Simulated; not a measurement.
# Pt8In4Rb2, r2SCAN: a self-consistent calculation at fixed positions

Program: an electronic-structure code (development build), plane waves with its own PAW datasets. The cell is a known structure type with other elements put in, at an estimated volume. It was generated, and needn't be a real material.

## Input

Lengths are in Å, energies in eV and positions fractional. Keys for the starting density, mixing and convergence are left out.

```yaml
crystal:
  lattice:
    - [-4.257271, 4.257271, 3.986797]
    - [4.257271, -4.257271, 3.986797]
    - [4.257271, 4.257271, -3.986797]
  atoms:
    - { symbol: Pt, position: [0.98644, 0.48644, 0.80394] }
    - { symbol: Pt, position: [0.48644, 0.6825, 0.5] }
    - { symbol: Pt, position: [0.6825, 0.1825, 0.19606] }
    - { symbol: Pt, position: [0.1825, 0.98644, 0.5] }
    - { symbol: Pt, position: [0.51356, 0.3175, 0.5] }
    - { symbol: Pt, position: [0.01356, 0.51356, 0.19606] }
    - { symbol: Pt, position: [0.8175, 0.01356, 0.5] }
    - { symbol: Pt, position: [0.3175, 0.8175, 0.80394] }
    - { symbol: In, position: [0.641, 0.141, 0.782] }
    - { symbol: In, position: [0.141, 0.359, 0.5] }
    - { symbol: In, position: [0.359, 0.859, 0.218] }
    - { symbol: In, position: [0.859, 0.641, 0.5] }
    - { symbol: Rb, position: [0.25, 0.25, 0.0] }
    - { symbol: Rb, position: [0.75, 0.75, 0.0] }
kpoints:
  mp_grid: { grid: [3, 3, 3], shift: [0.5, 0.5, 0.5] }
magnetization:
  spin_polarized: false
scf:
  occupations: { method: methfessel_paxton, width: 0.0398 }
  lower_state_search: "off"
hamiltonian:
  pseudopotentials: { kind: paw }
  xc: r2scan
basis:
  ecutwfc: 500
```

## Result

- Free energy: -129302.1676 eV per cell, -9235.8691 eV per atom (its zero depends on the PAW datasets)
- Energy extrapolated to zero smearing: -129302.1676 eV per cell
- Valence electrons: 214
- k-points at the start of the run: 6
- Spin: not polarised

Electrons near each atom are the smooth valence density's integral over a sphere (radii in Å: Pt 1.40, In 1.40, Rb 1.40). The spheres may overlap, only waves up to 11 Å⁻¹ are summed, and the values aren't ionic charges.

| Atom | Electrons |
|---|---|
| Pt 1 | 17.09 |
| Pt 2 | 17.09 |
| Pt 3 | 17.09 |
| Pt 4 | 17.09 |
| Pt 5 | 17.09 |
| Pt 6 | 17.09 |
| Pt 7 | 17.09 |
| Pt 8 | 17.09 |
| In 9 | 11.62 |
| In 10 | 11.62 |
| In 11 | 11.62 |
| In 12 | 11.62 |
| Rb 13 | 7.54 |
| Rb 14 | 7.54 |

Long-wave Fourier components of the smooth valence density, as its integral over the cell times exp(-iG·r), in electrons:

| h k l | d, Å | Re | Im |
|---|---|---|---|
| 0 0 1 | 6.021 | -45.6 | 0.00 |
| 1 -1 0 | 6.021 | -45.6 | 0.00 |
| 1 -1 1 | 4.257 | -33.1 | 0.00 |
| 1 -1 -1 | 4.257 | -33.1 | 0.00 |
| 1 1 -1 | 3.987 | -26.8 | 0.00 |
| 0 1 1 | 3.436 | -12.6 | 0.00 |
| 0 1 -2 | 3.436 | 12.6 | 0.00 |
| 1 0 1 | 3.436 | 12.6 | 0.00 |
| 1 0 -2 | 3.436 | -12.6 | 0.00 |
| 1 -2 0 | 3.436 | 12.6 | 0.00 |
| 1 -2 1 | 3.436 | -12.6 | 0.00 |
| 2 -1 0 | 3.436 | -12.6 | 0.00 |
| 2 -1 -1 | 3.436 | 12.6 | 0.00 |
| 0 2 -1 | 3.324 | -7.20 | 0.00 |

This state isn't known to be the ground state.
